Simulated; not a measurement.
# In2S2Ni3, PBEsol: a self-consistent calculation at fixed positions

Program: an electronic-structure code (development build), plane waves with its own PAW datasets. The cell is a known structure type with other elements put in, at an estimated volume. It was generated, and needn't be a real material.

## Input

Lengths are in Å, energies in eV and positions fractional. Keys for the starting density, mixing and convergence are left out.

```yaml
crystal:
  lattice:
    - [5.3655234, 0.0, 0.0]
    - [2.62742856, 4.67819191, 0.0]
    - [2.62742856, 1.53780239, 4.41821614]
  atoms:
    - { symbol: In, position: [0.5, 0.5, 0.5] }
    - { symbol: S, position: [0.215, 0.215, 0.215] }
    - { symbol: S, position: [0.785, 0.785, 0.785] }
    - { symbol: In, position: [0.0, 0.0, 0.0] }
    - { symbol: Ni, position: [0.0, 0.5, 0.5], spin: 2, spin_axis: [0.48969, 0.28661, 0.82345] }
    - { symbol: Ni, position: [0.5, 0.0, 0.5], spin: -2, spin_axis: [0.48969, 0.28661, 0.82345] }
    - { symbol: Ni, position: [0.5, 0.5, 0.0], spin: 2, spin_axis: [0.48969, 0.28661, 0.82345] }
kpoints:
  mp_grid: { grid: [4, 4, 4], shift: [0.0, 0.0, 0.0] }
magnetization:
  noncollinear: true
  spin_orbit: false
scf:
  occupations: { method: methfessel_paxton, width: 0.015 }
hamiltonian:
  pseudopotentials: { kind: paw }
  xc: pbesol
basis:
  ecutwfc: 420
```

## Result

- Free energy: -30238.6847 eV per cell, -4319.8121 eV per atom (its zero depends on the PAW datasets)
- Energy extrapolated to zero smearing: -30238.6847 eV per cell
- Valence electrons: 92
- k-points at the start of the run: 24
- Spin: spinor wavefunctions
- Total spin moment of the cell: about (0.1, 0.0, 0.1) μB

Electrons near each atom are the smooth valence density's integral over a sphere (radii in Å: In 1.40, S 1.32, Ni 1.38). The spheres may overlap, only waves up to 11 Å⁻¹ are summed, and the values aren't ionic charges. The spin moments are the program's own, under a smooth weight round each atom that overlaps its neighbours', so an atom can show some of a neighbour's spin and they needn't add up to the total.

| Atom | Electrons | Spin moment (x, y, z), μB |
|---|---|---|
| In 1 | 11.54 | 0.00, 0.00, 0.00 |
| S 2 | 5.49 | 0.01, 0.00, 0.01 |
| S 3 | 5.49 | 0.01, 0.00, 0.01 |
| In 4 | 11.53 | 0.00, 0.00, 0.00 |
| Ni 5 | 18.00 | 0.01, 0.01, 0.02 |
| Ni 6 | 18.00 | 0.01, 0.01, 0.02 |
| Ni 7 | 18.00 | 0.01, 0.01, 0.02 |

Long-wave Fourier components of the smooth valence density, as its integral over the cell times exp(-iG·r), in electrons:

| h k l | d, Å | Re | Im |
|---|---|---|---|
| 0 1 0 | 4.418 | -13.9 | 0.00 |
| 0 0 1 | 4.418 | -13.9 | 0.00 |
| 1 0 0 | 4.418 | -13.9 | 0.00 |
| 1 1 1 | 4.358 | 41.9 | 0.00 |
| 1 0 1 | 3.813 | -3.41 | 0.00 |
| 1 1 0 | 3.813 | -3.41 | 0.00 |
| 0 1 1 | 3.813 | -3.41 | 0.00 |
| 0 1 -1 | 2.710 | 4.97 | 0.00 |
| 1 -1 0 | 2.710 | 4.97 | 0.00 |
| 1 0 -1 | 2.710 | 4.97 | 0.00 |
| 1 2 1 | 2.683 | 3.30 | 0.00 |
| 1 1 2 | 2.683 | 3.30 | 0.00 |
| 2 1 1 | 2.683 | 3.30 | 0.00 |
| 1 -1 1 | 2.310 | 35.6 | 0.00 |

This state isn't known to be the ground state.
